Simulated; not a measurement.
# Cl2Br4, PBE0: a self-consistent calculation at fixed positions

Program: an electronic-structure code (development build), plane waves with its own PAW datasets. The cell is a known structure type with other elements put in, then strained and with its atoms displaced. It was generated, and needn't be a real material.

## Input

Lengths are in Å, energies in eV and positions fractional. Keys for the starting density, mixing and convergence are left out.

```yaml
crystal:
  lattice:
    - [2.234474, 3.424641, -0.094951]
    - [2.223308, -3.417044, -0.009145]
    - [0.280618, 0.157381, -12.306594]
  atoms:
    - { symbol: Cl, position: [0.164777, 0.834094, 0.505353] }
    - { symbol: Cl, position: [0.843485, 0.150684, 0.002582] }
    - { symbol: Br, position: [0.904713, 0.106541, 0.638545] }
    - { symbol: Br, position: [0.090998, 0.904311, 0.133329] }
    - { symbol: Br, position: [0.578913, 0.435444, 0.870148] }
    - { symbol: Br, position: [0.434455, 0.559233, 0.374137] }
kpoints:
  mp_grid: { grid: [3, 3, 1], shift: [0, 0, 0] }
magnetization:
  spin_polarized: false
scf:
  occupations: { method: fermi_dirac }
hamiltonian:
  pseudopotentials: { kind: paw }
  xc: pbe0
basis:
  ecutwfc: 420
```

## Result

The hybrid ran on the mesh above. Its free energy and density were then corrected to a 5×5×2 mesh, by adding the change that a PBE run showed between the two meshes.

- Free energy: -13296.6068 eV per cell, -2216.1011 eV per atom (its zero depends on the PAW datasets)
- Valence electrons: 42
- k-points at the start of the run: 5
- Spin: not polarised

Electrons near each atom are the smooth valence density's integral over a sphere (radii in Å: Cl 1.28, Br 1.40). The spheres may overlap, only waves up to 11 Å⁻¹ are summed, and the values aren't ionic charges.

| Atom | Electrons |
|---|---|
| Cl 1 | 6.00 |
| Cl 2 | 6.00 |
| Br 3 | 5.88 |
| Br 4 | 5.91 |
| Br 5 | 5.87 |
| Br 6 | 5.89 |

Long-wave Fourier components of the smooth valence density, as its integral over the cell times exp(-iG·r), in electrons:

| h k l | d, Å | Re | Im |
|---|---|---|---|
| 0 0 1 | 12.294 | 0.05 | 0.39 |
| 0 0 2 | 6.147 | 9.70 | -0.45 |
| 0 0 3 | 4.098 | 0.04 | -0.35 |
| 1 0 0 | 3.737 | 4.07 | 0.26 |
| 0 1 0 | 3.728 | 3.73 | -0.12 |
| 1 0 1 | 3.629 | -4.73 | 6.65 |
| 0 1 1 | 3.593 | 5.63 | -5.99 |
| 0 1 -1 | 3.544 | -4.45 | -5.99 |
| 1 0 -1 | 3.524 | 5.48 | 6.46 |
| 1 -1 0 | 3.420 | 3.68 | 0.10 |
| 1 -1 1 | 3.317 | -0.43 | -0.98 |
| 1 -1 -1 | 3.274 | 1.37 | -0.10 |
| 1 0 2 | 3.270 | 3.05 | -11.4 |
| 0 1 2 | 3.224 | 3.44 | -10.4 |

This state isn't known to be the ground state.
